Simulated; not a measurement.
# Tl2HgPbAs2S6, PBEsol: a self-consistent calculation at fixed positions

Program: an electronic-structure code (development build), plane waves with its own PAW datasets. The cell is a crystal's, with a point defect. It was generated, and needn't be a real material.

## Input

Lengths are in Å, energies in eV and positions fractional. Keys for the starting density, mixing and convergence are left out.

```yaml
crystal:
  lattice:
    - [-8.099602, -0.014183, -0.065152]
    - [-1.464284, -5.816992, 3.077391]
    - [-1.443584, 5.96842, 3.371321]
  atoms:
    - { symbol: Tl, position: [0.76119, 0.96514, 0.051529] }
    - { symbol: Tl, position: [0.278584, 0.989922, 0.95127] }
    - { symbol: Hg, position: [0.206686, 0.692677, 0.330003] }
    - { symbol: Pb, position: [0.708044, 0.33468, 0.700779] }
    - { symbol: As, position: [0.721681, 0.671764, 0.411063] }
    - { symbol: As, position: [0.202464, 0.379031, 0.700433] }
    - { symbol: S, position: [0.591437, 0.414906, 0.413684] }
    - { symbol: S, position: [0.096754, 0.446733, 0.448545] }
    - { symbol: S, position: [0.015371, 0.196413, 0.746853] }
    - { symbol: S, position: [0.511556, 0.730377, 0.152244] }
    - { symbol: S, position: [0.558019, 0.012252, 0.783197] }
    - { symbol: S, position: [0.071928, 0.75613, 0.039448] }
kpoints:
  mp_grid: { grid: [3, 3, 3], shift: [0.0, 0.5, 0.5] }
magnetization:
  spin_polarized: false
scf:
  occupations: { method: fermi_dirac, width: 0.0132 }
  lower_state_search: "off"
hamiltonian:
  pseudopotentials: { kind: paw }
  xc: pbesol
basis:
  ecutwfc: 420
```

## Result

- Free energy: -62949.6433 eV per cell, -5245.8036 eV per atom (its zero depends on the PAW datasets)
- Energy extrapolated to zero smearing: -62949.6433 eV per cell
- Valence electrons: 126
- k-points at the start of the run: 14
- Spin: not polarised

Electrons near each atom are the smooth valence density's integral over a sphere (radii in Å: Tl 1.40, Hg 1.40, Pb 1.40, As 1.40, S 1.32). The spheres may overlap, only waves up to 11 Å⁻¹ are summed, and the values aren't ionic charges.

| Atom | Electrons |
|---|---|
| Tl 1 | 11.31 |
| Tl 2 | 11.34 |
| Hg 3 | 18.54 |
| Pb 4 | 12.00 |
| As 5 | 13.89 |
| As 6 | 14.11 |
| S 7 | 5.38 |
| S 8 | 5.28 |
| S 9 | 5.33 |
| S 10 | 5.13 |
| S 11 | 5.35 |
| S 12 | 5.34 |

Long-wave Fourier components of the smooth valence density, as its integral over the cell times exp(-iG·r), in electrons:

| h k l | d, Å | Re | Im |
|---|---|---|---|
| 1 0 0 | 7.409 | 1.75 | -5.88 |
| 0 1 -1 | 5.887 | -5.57 | -2.26 |
| 0 0 1 | 5.789 | -6.96 | 1.41 |
| 1 0 1 | 5.615 | -2.29 | -2.08 |
| 0 1 0 | 5.554 | -9.18 | 12.5 |
| 1 1 0 | 5.486 | -0.15 | 3.28 |
| 1 1 -1 | 4.662 | -5.93 | 12.6 |
| 1 -1 1 | 4.558 | -4.43 | 2.09 |
| 1 0 -1 | 3.941 | -1.13 | -3.79 |
| 1 -1 0 | 3.834 | -8.00 | 5.43 |
| 2 0 1 | 3.779 | 7.24 | 18.7 |
| 2 1 0 | 3.767 | 6.48 | 9.73 |
| 2 0 0 | 3.704 | -41.6 | -30.7 |
| 1 1 1 | 3.532 | 6.99 | -8.50 |

This state isn't known to be the ground state.
